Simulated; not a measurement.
# Co4Ge4, r2SCAN: a self-consistent calculation at fixed positions

Program: an electronic-structure code (development build), plane waves with its own PAW datasets. The cell is a crystal's, with a point defect. It was generated, and needn't be a real material.

## Input

Lengths are in Å, energies in eV and positions fractional. Keys for the starting density, mixing and convergence are left out.

```yaml
crystal:
  lattice:
    - [5.844013, 0.010875, -0.00876]
    - [0.010046, 5.453406, -0.009062]
    - [-0.004872, -0.005456, 3.263208]
  atoms:
    - { symbol: Co, position: [0.163549, 0.007845, 0.255464] }
    - { symbol: Co, position: [0.820221, 0.005633, 0.750772] }
    - { symbol: Ge, position: [0.671862, 0.505319, 0.730111] }
    - { symbol: Co, position: [0.348505, 0.503682, 0.255809] }
    - { symbol: Ge, position: [0.606149, 0.192784, 0.243549] }
    - { symbol: Ge, position: [0.436114, 0.80835, 0.795759] }
    - { symbol: Co, position: [0.075617, 0.313769, 0.769327] }
    - { symbol: Ge, position: [0.912898, 0.673493, 0.232535] }
kpoints:
  mp_grid: { grid: [3, 4, 6], shift: [0.0, 0.5, 0.0] }
magnetization:
  spin_polarized: false
scf:
  occupations: { method: fermi_dirac, width: 0.0468 }
  lower_state_search: "off"
hamiltonian:
  pseudopotentials: { kind: paw }
  xc: r2scan
basis:
  ecutwfc: 500
```

## Result

- Free energy: -37732.0550 eV per cell, -4716.5069 eV per atom (its zero depends on the PAW datasets)
- Energy extrapolated to zero smearing: -37732.0135 eV per cell
- Valence electrons: 124
- k-points at the start of the run: 36
- Spin: not polarised

Electrons near each atom are the smooth valence density's integral over a sphere (radii in Å: Co 1.39, Ge 1.40). The spheres may overlap, only waves up to 11 Å⁻¹ are summed, and the values aren't ionic charges.

| Atom | Electrons |
|---|---|
| Co 1 | 16.85 |
| Co 2 | 17.21 |
| Ge 3 | 13.90 |
| Co 4 | 17.10 |
| Ge 5 | 13.46 |
| Ge 6 | 13.48 |
| Co 7 | 16.78 |
| Ge 8 | 13.34 |

Long-wave Fourier components of the smooth valence density, as its integral over the cell times exp(-iG·r), in electrons:

| h k l | d, Å | Re | Im |
|---|---|---|---|
| 1 0 0 | 5.844 | 3.06 | 1.17 |
| 0 1 0 | 5.453 | 0.20 | -3.88 |
| 1 1 0 | 3.994 | 10.1 | -2.30 |
| 1 -1 0 | 3.980 | 11.7 | 8.84 |
| 0 0 1 | 3.263 | 3.88 | -0.49 |
| 2 0 0 | 2.922 | -2.64 | -1.60 |
| 1 0 -1 | 2.853 | 20.2 | -4.83 |
| 1 0 1 | 2.845 | -20.0 | 2.37 |
| 0 1 -1 | 2.804 | -0.83 | -0.90 |
| 0 1 1 | 2.796 | 3.40 | 4.15 |
| 0 2 0 | 2.727 | 17.8 | -2.02 |
| 2 1 0 | 2.579 | -35.5 | -4.25 |
| 2 -1 0 | 2.572 | 23.9 | -7.10 |
| 1 1 -1 | 2.533 | -27.6 | 5.41 |

This state isn't known to be the ground state.
